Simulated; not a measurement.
# Ag6Sb2, LDA: a self-consistent calculation at fixed positions

Program: an electronic-structure code (development build), plane waves with its own PAW datasets. The cell is a known structure type with other elements put in, at an estimated volume, with no exact symmetry. It was generated, and needn't be a real material.

## Input

Lengths are in Å, energies in eV and positions fractional. Keys for the starting density, mixing and convergence are left out.

```yaml
crystal:
  lattice:
    - [5.94640188, 0.03612938, -0.02096125]
    - [0.02925397, 4.79051043, -0.01006485]
    - [-0.01833675, -0.01087459, 5.17626218]
  atoms:
    - { symbol: Ag, position: [0.258633, 0.005662, 0.836962] }
    - { symbol: Ag, position: [0.757686, 0.000243, 0.841913] }
    - { symbol: Ag, position: [0.755008, 0.493203, 0.171249] }
    - { symbol: Ag, position: [0.249778, 0.50763, 0.155993] }
    - { symbol: Sb, position: [0.991891, 0.017279, 0.321605] }
    - { symbol: Sb, position: [0.49875, 0.492432, 0.663887] }
    - { symbol: Ag, position: [0.998913, 0.497807, 0.674537] }
    - { symbol: Ag, position: [0.500563, 0.003877, 0.322787] }
kpoints:
  mp_grid: { grid: [3, 4, 4], shift: [0.0, 0.5, 0.5] }
magnetization:
  spin_polarized: false
scf:
  occupations: { method: fermi_dirac }
  lower_state_search: "off"
hamiltonian:
  pseudopotentials: { kind: paw }
  xc: lda
basis:
  ecutwfc: 420
```

## Result

- Free energy: -57420.2308 eV per cell, -7177.5289 eV per atom (its zero depends on the PAW datasets)
- Energy extrapolated to zero smearing: -57420.1962 eV per cell
- Valence electrons: 144
- k-points at the start of the run: 24
- Spin: not polarised

Electrons near each atom are the smooth valence density's integral over a sphere (radii in Å: Ag 1.40, Sb 1.40). The spheres may overlap, only waves up to 11 Å⁻¹ are summed, and the values aren't ionic charges.

| Atom | Electrons |
|---|---|
| Ag 1 | 18.11 |
| Ag 2 | 18.11 |
| Ag 3 | 18.13 |
| Ag 4 | 18.11 |
| Sb 5 | 13.15 |
| Sb 6 | 13.13 |
| Ag 7 | 18.11 |
| Ag 8 | 18.11 |

Long-wave Fourier components of the smooth valence density, as its integral over the cell times exp(-iG·r), in electrons:

| h k l | d, Å | Re | Im |
|---|---|---|---|
| 1 0 0 | 5.946 | 0.44 | 0.72 |
| 0 0 1 | 5.176 | 8.03 | -0.95 |
| 0 1 0 | 4.790 | -0.04 | -2.96 |
| 1 0 -1 | 3.918 | -0.64 | -8.19 |
| 1 0 1 | 3.891 | 2.32 | 6.01 |
| 1 1 0 | 3.753 | -7.86 | 0.11 |
| 1 -1 0 | 3.708 | -9.59 | 1.04 |
| 0 1 -1 | 3.523 | 1.75 | -4.26 |
| 0 1 1 | 3.509 | 1.29 | 5.79 |
| 1 1 -1 | 3.049 | 3.86 | 2.69 |
| 1 1 1 | 3.027 | 2.27 | -0.03 |
| 1 -1 -1 | 3.016 | 1.48 | -0.42 |
| 1 -1 1 | 3.013 | 3.22 | 2.47 |
| 2 0 0 | 2.973 | -7.37 | 4.44 |

This state isn't known to be the ground state.
